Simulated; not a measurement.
# Sb2Co2Se6, revPBE: a self-consistent calculation at fixed positions

Program: an electronic-structure code (development build), plane waves with its own PAW datasets. The cell is a known structure type with other elements put in, then strained and with its atoms displaced. It was generated, and needn't be a real material.

## Input

Lengths are in Å, energies in eV and positions fractional. Keys for the starting density, mixing and convergence are left out.

```yaml
crystal:
  lattice:
    - [6.357143, 0.073394, -0.171129]
    - [-3.11501, 5.498101, 0.114511]
    - [-3.337664, 1.843448, 6.748889]
  atoms:
    - { symbol: Sb, position: [0.559106, 0.441567, 0.669181] }
    - { symbol: Co, position: [0.826719, 0.169468, 0.494178], spin: 3.0 }
    - { symbol: Co, position: [0.173193, 0.838395, 0.504329], spin: 3.0 }
    - { symbol: Se, position: [0.562141, 0.059806, 0.730285] }
    - { symbol: Se, position: [0.936699, 0.764801, 0.750024] }
    - { symbol: Se, position: [0.225607, 0.434445, 0.738194] }
    - { symbol: Sb, position: [0.433862, 0.549925, 0.328706] }
    - { symbol: Se, position: [0.419194, 0.922897, 0.239026] }
    - { symbol: Se, position: [0.07888, 0.260525, 0.236815] }
    - { symbol: Se, position: [0.750547, 0.594369, 0.241829] }
kpoints:
  mp_grid: { grid: [4, 4, 3], shift: [0.5, 0.0, 0.0] }
magnetization:
  spin_polarized: true
scf:
  occupations: { method: fermi_dirac, width: 0.0101 }
hamiltonian:
  pseudopotentials: { kind: paw }
  xc: revpbe
total_charge: 1
basis:
  ecutwfc: 420
```

## Result

- Free energy: -56083.0536 eV per cell, -5608.3054 eV per atom (its zero depends on the PAW datasets)
- Energy extrapolated to zero smearing: -56083.0536 eV per cell
- Valence electrons: 159
- k-points at the start of the run: 24
- Spin: collinear
- Total spin moment of the cell: about 3.0 μB

Electrons near each atom are the smooth valence density's integral over a sphere (radii in Å: Sb 1.40, Co 1.39, Se 1.40). The spheres may overlap, only waves up to 11 Å⁻¹ are summed, and the values aren't ionic charges. The spin moments are the program's own, from other spheres that don't overlap.

| Atom | Electrons | Spin moment, μB |
|---|---|---|
| Sb 1 | 13.85 | 0.01 |
| Co 2 | 16.00 | 2.33 |
| Co 3 | 16.22 | 0.31 |
| Se 4 | 15.16 | 0.03 |
| Se 5 | 15.05 | 0.03 |
| Se 6 | 15.03 | 0.03 |
| Sb 7 | 14.22 | 0.00 |
| Se 8 | 15.21 | 0.01 |
| Se 9 | 15.26 | 0.02 |
| Se 10 | 15.12 | 0.02 |

Long-wave Fourier components of the smooth valence density, as its integral over the cell times exp(-iG·r), in electrons:

| h k l | d, Å | Re | Im |
|---|---|---|---|
| 0 0 1 | 6.646 | -44.0 | -0.37 |
| 1 -1 -1 | 5.330 | -5.78 | 3.36 |
| 0 1 0 | 5.316 | -6.24 | 2.63 |
| 1 0 0 | 5.302 | -6.20 | -3.09 |
| 1 0 -1 | 4.947 | 1.88 | -1.57 |
| 0 1 1 | 4.862 | -1.51 | 3.14 |
| 1 -1 0 | 4.682 | -2.37 | 1.59 |
| 1 -1 -2 | 3.778 | -8.73 | -4.68 |
| 0 1 -1 | 3.683 | -7.59 | -0.32 |
| 1 0 1 | 3.638 | -5.01 | 1.87 |
| 0 0 2 | 3.323 | -52.2 | -9.12 |
| 1 0 -2 | 3.307 | 15.9 | -0.12 |
| 0 1 2 | 3.253 | 15.7 | -4.56 |
| 1 1 0 | 3.223 | 8.05 | 0.04 |

This state isn't known to be the ground state.
